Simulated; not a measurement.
# RhSn3Zr, r2SCAN: a self-consistent calculation at fixed positions

Program: an electronic-structure code (development build), plane waves with its own PAW datasets. The cell is a known structure type with other elements put in, at an estimated volume. It was generated, and needn't be a real material.

## Input

Lengths are in Å, energies in eV and positions fractional. Keys for the starting density, mixing and convergence are left out.

```yaml
crystal:
  lattice:
    - [3.458404, 3.462514, 0.0]
    - [3.458404, -3.462514, 0.0]
    - [0.0, 0.0, -4.854683]
  atoms:
    - { symbol: Rh, position: [0.0, 0.0, 0.0] }
    - { symbol: Sn, position: [0.482, 0.038, 0.5] }
    - { symbol: Sn, position: [0.962, 0.518, 0.5] }
    - { symbol: Sn, position: [0.48, 0.52, 0.0] }
    - { symbol: Zr, position: [0.469, 0.531, 0.5] }
kpoints:
  mp_grid: { grid: [4, 4, 4], shift: [0.0, 0.0, 0.5] }
magnetization:
  spin_polarized: false
scf:
  occupations: { method: fermi_dirac }
  lower_state_search: "off"
hamiltonian:
  pseudopotentials: { kind: paw }
  xc: r2scan
basis:
  ecutwfc: 500
```

## Result

- Free energy: -28718.2648 eV per cell, -5743.6530 eV per atom (its zero depends on the PAW datasets)
- Energy extrapolated to zero smearing: -28718.1889 eV per cell
- Valence electrons: 71
- k-points at the start of the run: 14
- Spin: not polarised

Electrons near each atom are the smooth valence density's integral over a sphere (radii in Å: Rh 1.40, Sn 1.40, Zr 1.40). The spheres may overlap, only waves up to 11 Å⁻¹ are summed, and the values aren't ionic charges.

| Atom | Electrons |
|---|---|
| Rh 1 | 15.81 |
| Sn 2 | 12.52 |
| Sn 3 | 12.52 |
| Sn 4 | 12.53 |
| Zr 5 | 11.32 |

Long-wave Fourier components of the smooth valence density, as its integral over the cell times exp(-iG·r), in electrons:

| h k l | d, Å | Re | Im |
|---|---|---|---|
| 0 1 0 | 4.894 | -5.99 | 1.78 |
| 1 0 0 | 4.894 | -5.99 | -1.78 |
| 0 0 1 | 4.855 | -6.00 | 0.00 |
| 1 -1 0 | 3.462 | 10.3 | -1.41 |
| 1 1 0 | 3.458 | 10.1 | 0.00 |
| 0 1 1 | 3.446 | 10.1 | 0.93 |
| 0 1 -1 | 3.446 | 10.1 | 0.93 |
| 1 0 1 | 3.446 | 10.1 | -0.93 |
| 1 0 -1 | 3.446 | 10.1 | -0.93 |
| 1 -1 1 | 2.819 | 26.9 | 5.08 |
| 1 -1 -1 | 2.819 | 26.9 | 5.08 |
| 1 1 1 | 2.817 | 27.5 | 0.00 |
| 1 1 -1 | 2.817 | 27.5 | 0.00 |
| 0 2 0 | 2.447 | 31.9 | -7.85 |

This state isn't known to be the ground state.
